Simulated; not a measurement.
# LiRhSn2, r2SCAN: a self-consistent calculation at fixed positions

Program: an electronic-structure code (development build), plane waves with its own PAW datasets. The cell is a known structure type with other elements put in, then strained and with its atoms displaced. It was generated, and needn't be a real material.

## Input

Lengths are in Å, energies in eV and positions fractional. Keys for the starting density, mixing and convergence are left out.

```yaml
crystal:
  lattice:
    - [-0.026661, 3.308562, 3.278378]
    - [3.224462, 0.004173, 3.247545]
    - [3.232238, 3.285504, -0.003603]
  atoms:
    - { symbol: Li, position: [0.01147, 0.930584, 0.996208] }
    - { symbol: Rh, position: [0.476281, 0.54412, 0.477034] }
    - { symbol: Sn, position: [0.288116, 0.275521, 0.225924] }
    - { symbol: Sn, position: [0.766116, 0.732281, 0.733534] }
kpoints:
  mp_grid: { grid: [5, 5, 5], shift: [0.5, 0.5, 0.5] }
magnetization:
  spin_polarized: false
scf:
  occupations: { method: fermi_dirac }
  lower_state_search: "off"
hamiltonian:
  pseudopotentials: { kind: paw }
  xc: r2scan
basis:
  ecutwfc: 500
```

## Result

- Free energy: -18698.8347 eV per cell, -4674.7087 eV per atom (its zero depends on the PAW datasets)
- Energy extrapolated to zero smearing: -18698.8092 eV per cell
- Valence electrons: 48
- k-points at the start of the run: 63
- Spin: not polarised

Electrons near each atom are the smooth valence density's integral over a sphere (radii in Å: Li 1.40, Rh 1.40, Sn 1.40). The spheres may overlap, only waves up to 11 Å⁻¹ are summed, and the values aren't ionic charges.

| Atom | Electrons |
|---|---|
| Li 1 | 2.94 |
| Rh 2 | 16.36 |
| Sn 3 | 12.36 |
| Sn 4 | 12.34 |

Long-wave Fourier components of the smooth valence density, as its integral over the cell times exp(-iG·r), in electrons:

| h k l | d, Å | Re | Im |
|---|---|---|---|
| 1 0 0 | 3.803 | -11.8 | -1.84 |
| 0 0 1 | 3.768 | -10.0 | -1.73 |
| 1 1 1 | 3.762 | -7.30 | 0.38 |
| 0 1 0 | 3.756 | -12.9 | 4.47 |
| 1 0 1 | 3.295 | -4.55 | 4.01 |
| 1 1 0 | 3.264 | -3.59 | 2.58 |
| 0 1 1 | 3.241 | -4.14 | -2.41 |
| 2 1 1 | 2.329 | 21.4 | -1.00 |
| 1 -1 0 | 2.317 | 21.2 | 0.79 |
| 1 0 -1 | 2.312 | 21.6 | -3.75 |
| 0 1 -1 | 2.309 | 21.0 | -4.54 |
| 1 1 2 | 2.304 | 21.7 | 2.67 |
| 1 2 1 | 2.288 | 20.4 | -1.98 |
| 2 0 1 | 1.992 | -3.30 | -3.27 |

This state isn't known to be the ground state.
